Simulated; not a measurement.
# C4O4, PBE0: a self-consistent calculation at fixed positions

Program: an electronic-structure code (development build), plane waves with its own PAW datasets. The cell is strained, with displaced atoms. It was generated, and needn't be a real material.

## Input

Lengths are in Å, energies in eV and positions fractional. Keys for the starting density, mixing and convergence are left out.

```yaml
crystal:
  lattice:
    - [5.64021402, 0.01168822, -0.00764311]
    - [0.01168822, 5.62393792, 0.01008891]
    - [-0.00764311, 0.01008891, 5.63656718]
  atoms:
    - { symbol: C, position: [0.96195393, 0.96750189, 0.95758746] }
    - { symbol: C, position: [0.54000569, 0.03569748, 0.46501424] }
    - { symbol: C, position: [0.46515252, 0.55222329, 0.03067815] }
    - { symbol: C, position: [0.0490162, 0.4617171, 0.54622731] }
    - { symbol: O, position: [0.06991286, 0.07441095, 0.06887011] }
    - { symbol: O, position: [0.43958445, 0.91620659, 0.56406242] }
    - { symbol: O, position: [0.55867806, 0.43573004, 0.94027784] }
    - { symbol: O, position: [0.92884672, 0.56381068, 0.43757328] }
kpoints:
  mp_grid: { grid: [2, 2, 2], shift: [0, 0, 0] }
magnetization:
  spin_polarized: false
scf:
  occupations: { method: fermi_dirac, width: 0.0586 }
hamiltonian:
  pseudopotentials: { kind: paw }
  xc: pbe0
basis:
  ecutwfc: 420
```

## Result

The hybrid ran on the mesh above. Its free energy and density were then corrected to a 3×3×3 mesh, by adding the change that a PBE run showed between the two meshes.

- Free energy: -3263.3596 eV per cell, -407.9199 eV per atom (its zero depends on the PAW datasets)
- Valence electrons: 40
- k-points at the start of the run: 8
- Spin: not polarised

Electrons near each atom are the smooth valence density's integral over a sphere (radii in Å: C 1.06, O 0.95). The spheres may overlap, only waves up to 11 Å⁻¹ are summed, and the values aren't ionic charges.

| Atom | Electrons |
|---|---|
| C 1 | 5.14 |
| C 2 | 5.27 |
| C 3 | 5.65 |
| C 4 | 5.06 |
| O 5 | 6.16 |
| O 6 | 6.20 |
| O 7 | 6.34 |
| O 8 | 6.13 |

Long-wave Fourier components of the smooth valence density, as its integral over the cell times exp(-iG·r), in electrons:

| h k l | d, Å | Re | Im |
|---|---|---|---|
| 1 0 0 | 5.640 | -0.42 | -0.14 |
| 0 0 1 | 5.636 | 0.03 | 0.21 |
| 0 1 0 | 5.624 | -0.34 | 0.50 |
| 1 0 -1 | 3.992 | -0.22 | 3.97 |
| 1 1 0 | 3.991 | 0.08 | -5.37 |
| 0 1 1 | 3.988 | -0.38 | -5.34 |
| 1 0 1 | 3.982 | 0.00 | -4.77 |
| 1 -1 0 | 3.974 | 0.33 | -3.09 |
| 0 1 -1 | 3.974 | 0.39 | -4.85 |
| 1 1 1 | 3.258 | 21.8 | 0.75 |
| 1 1 -1 | 3.256 | 22.6 | -1.03 |
| 1 -1 -1 | 3.255 | 23.0 | 0.80 |
| 1 -1 1 | 3.241 | 22.0 | -1.19 |
| 2 0 0 | 2.820 | 18.3 | -0.23 |

This state isn't known to be the ground state.
